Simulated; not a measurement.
# Na2Fe2O4, PBE +U: a self-consistent calculation at fixed positions

Program: an electronic-structure code (development build), plane waves with its own PAW datasets. The cell matches entry 1010644 of the Crystallography Open Database, at 0.970 times its volume per atom.

## Input

Lengths are in Å, energies in eV and positions fractional. Keys for the starting density, mixing and convergence are left out.

```yaml
crystal:
  lattice:
    - [10.2609773, 1.32559444, 2.55394378]
    - [4.72702491, 2.87746715, 0.0]
    - [0.80692748, -1.32559444, -2.55394378]
  atoms:
    - { symbol: Na, position: [0.0, 0.0, 0.0] }
    - { symbol: Na, position: [0.5, 0.0, 0.5] }
    - { symbol: Fe, position: [0.0, 0.5, 0.5] }
    - { symbol: Fe, position: [0.5, 0.5, 0.0] }
    - { symbol: O, position: [0.222, 0.222, 0.0] }
    - { symbol: O, position: [0.722, 0.222, 0.5] }
    - { symbol: O, position: [0.278, 0.778, 0.5] }
    - { symbol: O, position: [0.778, 0.778, 0.0] }
  symmetry: { detect: false, time_reversal: true }
kpoints:
  mp_grid: { grid: [4, 7, 6], shift: [0.5, 0.5, 0.0] }
magnetization:
  spin_polarized: true
scf:
  occupations: { method: fermi_dirac, width: 0.0744 }
  lower_state_search: "off"
hamiltonian:
  pseudopotentials: { kind: paw }
  xc: pbe
  hubbard:
    projectors: all-electron-ortho-atomic
    sites: [{ species: Fe, l: d, u_eff: 2.88 }]
basis:
  ecutwfc: 420
```

## Result

- Free energy: -14200.8592 eV per cell, -1775.1074 eV per atom (its zero depends on the PAW datasets)
- Energy extrapolated to zero smearing: -14200.8592 eV per cell
- Valence electrons: 74
- k-points at the start of the run: 84
- Spin: collinear
- Total spin moment of the cell: about 0.0 μB

Electrons near each atom are the smooth valence density's integral over a sphere (radii in Å: Na 1.40, Fe 1.40, O 0.95). The spheres may overlap, only waves up to 11 Å⁻¹ are summed, and the values aren't ionic charges. The spin moments are the program's own, from other spheres that don't overlap.

| Atom | Electrons | Spin moment, μB |
|---|---|---|
| Na 1 | 8.43 | 0.00 |
| Na 2 | 8.43 | 0.00 |
| Fe 3 | 16.81 | -0.93 |
| Fe 4 | 16.81 | 0.93 |
| O 5 | 5.74 | 0.00 |
| O 6 | 5.74 | 0.00 |
| O 7 | 5.74 | 0.00 |
| O 8 | 5.74 | 0.00 |

Long-wave Fourier components of the smooth valence density, as its integral over the cell times exp(-iG·r), in electrons:

| h k l | d, Å | Re | Im |
|---|---|---|---|
| 2 1 0 | 5.258 | -23.4 | 0.00 |
| 4 2 0 | 2.629 | 25.2 | 0.00 |
| 1 0 1 | 2.554 | -5.31 | 0.00 |
| 1 0 -1 | 2.554 | -5.31 | 0.00 |
| 0 1 0 | 2.554 | -5.28 | 0.00 |
| 1 1 -1 | 2.459 | 17.6 | 0.00 |
| 1 1 1 | 2.459 | 17.6 | 0.00 |
| 2 0 0 | 2.459 | 17.6 | 0.00 |
| 3 1 1 | 2.164 | 39.6 | 0.00 |
| 3 1 -1 | 2.164 | 39.6 | 0.00 |
| 2 2 0 | 2.164 | 39.6 | 0.00 |
| 3 2 1 | 2.001 | 2.97 | 0.00 |
| 4 1 0 | 2.001 | 2.97 | 0.00 |
| 3 2 -1 | 2.001 | 2.97 | 0.00 |

This state isn't known to be the ground state.
